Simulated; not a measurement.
# Lu2I2O2, PBE: a self-consistent calculation at fixed positions

Program: an electronic-structure code (development build), plane waves with its own PAW datasets. The cell is strained, with displaced atoms. It was generated, and needn't be a real material.

## Input

Lengths are in Å, energies in eV and positions fractional. Keys for the starting density, mixing and convergence are left out.

```yaml
crystal:
  lattice:
    - [4.124665, 0.07461, 0.039607]
    - [0.07461, 4.019122, 0.026079]
    - [0.094325, 0.062107, 9.128697]
  atoms:
    - { symbol: Lu, position: [0.767225, 0.766793, 0.374735] }
    - { symbol: Lu, position: [0.254581, 0.221577, 0.589812] }
    - { symbol: I, position: [0.205141, 0.189129, 0.193685] }
    - { symbol: I, position: [0.768348, 0.766702, 0.851247] }
    - { symbol: O, position: [0.867685, 0.29004, 0.480114] }
    - { symbol: O, position: [0.210453, 0.788281, 0.491407] }
kpoints:
  mp_grid: { grid: [5, 5, 2], shift: [0.0, 0.5, 0.0] }
magnetization:
  spin_polarized: false
scf:
  occupations: { method: fermi_dirac, width: 0.0329 }
  lower_state_search: "off"
hamiltonian:
  pseudopotentials: { kind: paw }
  xc: pbe
basis:
  ecutwfc: 420
```

## Result

- Free energy: -45633.6708 eV per cell, -7605.6118 eV per atom (its zero depends on the PAW datasets)
- Energy extrapolated to zero smearing: -45633.6708 eV per cell
- Valence electrons: 96
- k-points at the start of the run: 26
- Spin: not polarised

Electrons near each atom are the smooth valence density's integral over a sphere (radii in Å: Lu 1.40, I 1.40, O 0.95). The spheres may overlap, only waves up to 11 Å⁻¹ are summed, and the values aren't ionic charges.

| Atom | Electrons |
|---|---|
| Lu 1 | 22.93 |
| Lu 2 | 23.30 |
| I 3 | 15.16 |
| I 4 | 15.07 |
| O 5 | 5.81 |
| O 6 | 5.78 |

Long-wave Fourier components of the smooth valence density, as its integral over the cell times exp(-iG·r), in electrons:

| h k l | d, Å | Re | Im |
|---|---|---|---|
| 0 0 1 | 9.127 | -33.3 | -7.18 |
| 0 0 2 | 4.563 | 5.40 | 8.12 |
| 1 0 0 | 4.122 | 11.5 | -0.94 |
| 0 1 0 | 4.017 | 11.5 | 1.05 |
| 1 0 1 | 3.784 | -0.33 | 2.75 |
| 1 0 -1 | 3.729 | -7.20 | 11.3 |
| 0 1 1 | 3.694 | 1.20 | 2.89 |
| 0 1 -1 | 3.659 | -5.15 | 8.30 |
| 1 0 2 | 3.089 | -48.4 | -1.66 |
| 0 0 3 | 3.042 | -12.9 | 11.0 |
| 0 1 2 | 3.034 | -49.8 | -5.57 |
| 1 0 -2 | 3.030 | 50.6 | -6.66 |
| 0 1 -2 | 2.996 | 45.4 | -0.52 |
| 1 1 0 | 2.931 | -43.7 | -6.59 |

This state isn't known to be the ground state.
